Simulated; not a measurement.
# Zn3In2Br2O5, r2SCAN: a self-consistent calculation at fixed positions

Program: an electronic-structure code (development build), plane waves with its own PAW datasets. The cell is a known structure type with other elements put in, then strained and with its atoms displaced. It was generated, and needn't be a real material.

## Input

Lengths are in Å, energies in eV and positions fractional. Keys for the starting density, mixing and convergence are left out.

```yaml
crystal:
  lattice:
    - [0.010857, 3.851244, -0.002059]
    - [3.83115, 0.010857, -0.038454]
    - [2.037847, 1.937307, -11.672957]
  atoms:
    - { symbol: Zn, position: [0.528139, 0.525266, 0.995178] }
    - { symbol: Zn, position: [0.344567, 0.317912, 0.347058] }
    - { symbol: Zn, position: [0.740225, 0.680633, 0.667621] }
    - { symbol: In, position: [0.054415, 0.06276, 0.84189] }
    - { symbol: In, position: [0.861012, 0.93975, 0.143427] }
    - { symbol: Br, position: [0.220882, 0.153155, 0.594064] }
    - { symbol: Br, position: [0.799719, 0.754885, 0.412844] }
    - { symbol: O, position: [0.600061, 0.080402, 0.821613] }
    - { symbol: O, position: [0.131602, 0.678894, 0.80145] }
    - { symbol: O, position: [0.436994, 0.859889, 0.171144] }
    - { symbol: O, position: [0.866967, 0.460544, 0.171786] }
    - { symbol: O, position: [0.946115, 0.992283, 0.004327] }
kpoints:
  mp_grid: { grid: [5, 5, 2], shift: [0.5, 0.0, 0.0] }
magnetization:
  spin_polarized: false
scf:
  occupations: { method: fermi_dirac, width: 0.0201 }
  lower_state_search: "off"
hamiltonian:
  pseudopotentials: { kind: paw }
  xc: r2scan
basis:
  ecutwfc: 500
```

## Result

- Free energy: -29613.5274 eV per cell, -2467.7939 eV per atom (its zero depends on the PAW datasets)
- Energy extrapolated to zero smearing: -29613.5262 eV per cell
- Valence electrons: 106
- k-points at the start of the run: 26
- Spin: not polarised

Electrons near each atom are the smooth valence density's integral over a sphere (radii in Å: Zn 1.40, In 1.40, Br 1.40, O 0.95). The spheres may overlap, only waves up to 11 Å⁻¹ are summed, and the values aren't ionic charges.

| Atom | Electrons |
|---|---|
| Zn 1 | 10.60 |
| Zn 2 | 10.68 |
| Zn 3 | 10.78 |
| In 4 | 13.44 |
| In 5 | 14.24 |
| Br 6 | 6.18 |
| Br 7 | 6.11 |
| O 8 | 5.81 |
| O 9 | 5.93 |
| O 10 | 5.91 |
| O 11 | 5.77 |
| O 12 | 6.08 |

Long-wave Fourier components of the smooth valence density, as its integral over the cell times exp(-iG·r), in electrons:

| h k l | d, Å | Re | Im |
|---|---|---|---|
| 0 0 1 | 11.651 | 18.6 | 2.18 |
| 0 0 2 | 5.825 | -9.51 | -1.30 |
| 0 0 3 | 3.884 | -2.84 | -7.70 |
| 1 0 1 | 3.800 | 4.23 | 13.1 |
| 1 0 0 | 3.799 | 4.08 | 9.64 |
| 0 1 1 | 3.792 | 3.46 | 7.92 |
| 0 1 0 | 3.768 | 7.63 | 7.05 |
| 0 1 2 | 3.463 | 11.2 | -1.98 |
| 1 0 2 | 3.452 | 13.2 | -1.50 |
| 1 0 -1 | 3.449 | 4.25 | 0.33 |
| 0 1 -1 | 3.409 | 12.7 | -0.69 |
| 0 1 3 | 2.989 | -17.5 | -2.08 |
| 1 0 3 | 2.970 | -12.7 | -1.93 |
| 1 0 -2 | 2.967 | -22.6 | 3.79 |

This state isn't known to be the ground state.
